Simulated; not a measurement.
# Sn2Pd4Sc2, r2SCAN: a self-consistent calculation at fixed positions

Program: an electronic-structure code (development build), plane waves with its own PAW datasets. The cell is a crystal's, with a point defect. It was generated, and needn't be a real material.

## Input

Lengths are in Å, energies in eV and positions fractional. Keys for the starting density, mixing and convergence are left out.

```yaml
crystal:
  lattice:
    - [-3.039614, -0.09925, 3.118754]
    - [3.159946, 0.032637, 3.239086]
    - [0.131887, 6.490237, -0.066612]
  atoms:
    - { symbol: Sn, position: [0.998474, 0.967638, 0.515221] }
    - { symbol: Sn, position: [0.522647, 0.498039, 0.00779] }
    - { symbol: Pd, position: [0.945223, 0.03025, 0.024212] }
    - { symbol: Sc, position: [0.489273, 0.55329, 0.532561] }
    - { symbol: Sc, position: [0.006922, 0.482664, 0.235732] }
    - { symbol: Pd, position: [0.488809, 0.97167, 0.77131] }
    - { symbol: Pd, position: [0.997737, 0.512674, 0.768055] }
    - { symbol: Pd, position: [0.495781, 0.968627, 0.21463] }
kpoints:
  mp_grid: { grid: [4, 4, 3], shift: [0.5, 0.5, 0.5] }
magnetization:
  spin_polarized: false
scf:
  occupations: { method: fermi_dirac }
  lower_state_search: "off"
hamiltonian:
  pseudopotentials: { kind: paw }
  xc: r2scan
basis:
  ecutwfc: 500
```

## Result

- Free energy: -44304.0651 eV per cell, -5538.0081 eV per atom (its zero depends on the PAW datasets)
- Energy extrapolated to zero smearing: -44303.9997 eV per cell
- Valence electrons: 122
- k-points at the start of the run: 24
- Spin: not polarised

Electrons near each atom are the smooth valence density's integral over a sphere (radii in Å: Sn 1.40, Pd 1.40, Sc 1.40). The spheres may overlap, only waves up to 11 Å⁻¹ are summed, and the values aren't ionic charges.

| Atom | Electrons |
|---|---|
| Sn 1 | 12.54 |
| Sn 2 | 12.74 |
| Pd 3 | 17.69 |
| Sc 4 | 9.84 |
| Sc 5 | 9.97 |
| Pd 6 | 17.61 |
| Pd 7 | 17.59 |
| Pd 8 | 17.67 |

Long-wave Fourier components of the smooth valence density, as the integral over the cell of the density times exp(-iG·r), in electrons:

| h k l | d, Å | Re | Im |
|---|---|---|---|
| 0 0 1 | 6.485 | 15.3 | 6.98 |
| 0 1 0 | 4.523 | 12.4 | 7.81 |
| 1 0 0 | 4.350 | -0.59 | 4.39 |
| 0 1 1 | 3.737 | 0.65 | -13.9 |
| 1 0 -1 | 3.690 | -2.74 | 2.32 |
| 0 1 -1 | 3.684 | 6.13 | 1.75 |
| 1 0 1 | 3.540 | -0.79 | 9.53 |
| 0 0 2 | 3.242 | -6.63 | -9.53 |
| 1 1 0 | 3.177 | -7.23 | -4.61 |
| 1 -1 0 | 3.096 | -9.33 | 8.99 |
| 1 1 -1 | 2.878 | 0.19 | 5.16 |
| 1 -1 -1 | 2.841 | -4.56 | 9.54 |
| 1 1 1 | 2.828 | -0.67 | -5.62 |
| 1 -1 1 | 2.749 | 1.56 | -1.21 |

This state isn't known to be the ground state.
